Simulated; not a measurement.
# CuCrS2, LDA: a self-consistent calculation at fixed positions

Program: an electronic-structure code (development build), plane waves with its own PAW datasets. The cell is strained, with displaced atoms. It was generated, and needn't be a real material.

## Input

Lengths are in Å, energies in eV and positions fractional. Keys for the starting density, mixing and convergence are left out.

```yaml
crystal:
  lattice:
    - [1.754397, 3.032643, 0.001621]
    - [-1.743365, 3.026274, -0.00399]
    - [0.00635, -2.022083, 6.266883]
  atoms:
    - { symbol: Cu, position: [0.173443, 0.095586, 0.435095], spin: 1, spin_axis: [1.0, 0.0, 0.0] }
    - { symbol: Cr, position: [0.962488, 0.015578, 0.00458], spin: 3, spin_axis: [1.0, 0.0, 0.0] }
    - { symbol: S, position: [0.305137, 0.371383, 0.820715] }
    - { symbol: S, position: [0.737961, 0.788302, 0.176261] }
kpoints:
  mp_grid: { grid: [6, 6, 3], shift: [0.5, 0.0, 0.0] }
magnetization:
  noncollinear: true
  spin_orbit: false
  spin_spiral: { q: [0.5, 0.0, 0.0] }
scf:
  occupations: { method: fermi_dirac, width: 0.0121 }
hamiltonian:
  pseudopotentials: { kind: paw }
  xc: lda
basis:
  ecutwfc: 420
```

## Result

- Free energy: -11618.0942 eV per cell, -2904.5236 eV per atom (its zero depends on the PAW datasets)
- Energy extrapolated to zero smearing: -11618.0942 eV per cell
- Valence electrons: 45
- k-points at the start of the run: 54
- Spin: spinor wavefunctions

Electrons near each atom are the smooth valence density's integral over a sphere (radii in Å: Cu 1.40, Cr 1.40, S 1.32). The spheres may overlap, only waves up to 11 Å⁻¹ are summed, and the values aren't ionic charges. The spin moments are the program's own, under a smooth weight round each atom that overlaps its neighbours', so an atom can show some of a neighbour's spin and they needn't add up to the total. Each is in the spiral's frame at its atom.

| Atom | Electrons | Spin moment (x, y, z), μB |
|---|---|---|
| Cu 1 | 18.29 | 0.02, -0.01, 0.00 |
| Cr 2 | 14.23 | 1.91, 0.00, 0.00 |
| S 3 | 5.55 | 0.01, -0.01, 0.00 |
| S 4 | 5.67 | 0.07, 0.06, 0.00 |

Long-wave Fourier components of the smooth valence density, as the integral over the cell of the density times exp(-iG·r), in electrons:

| h k l | d, Å | Re | Im |
|---|---|---|---|
| 0 0 1 | 6.266 | 0.66 | -7.30 |
| 0 0 2 | 3.133 | 16.4 | 10.2 |
| 1 0 0 | 2.996 | 14.8 | -10.5 |
| 1 1 -1 | 2.991 | 16.6 | 14.1 |
| 0 1 0 | 2.985 | 20.1 | -8.46 |
| 1 0 -1 | 2.885 | 3.11 | 17.4 |
| 1 1 0 | 2.883 | 3.91 | -10.3 |
| 0 1 -1 | 2.882 | -2.62 | 13.9 |
| 1 0 1 | 2.552 | 0.63 | 9.79 |
| 1 1 -2 | 2.547 | 0.04 | -8.30 |
| 0 1 1 | 2.540 | -2.45 | 0.19 |
| 0 1 -2 | 2.360 | 8.18 | -12.0 |
| 1 0 -2 | 2.358 | 1.28 | -9.47 |
| 1 1 1 | 2.358 | 2.13 | 14.7 |

This state isn't known to be the ground state.
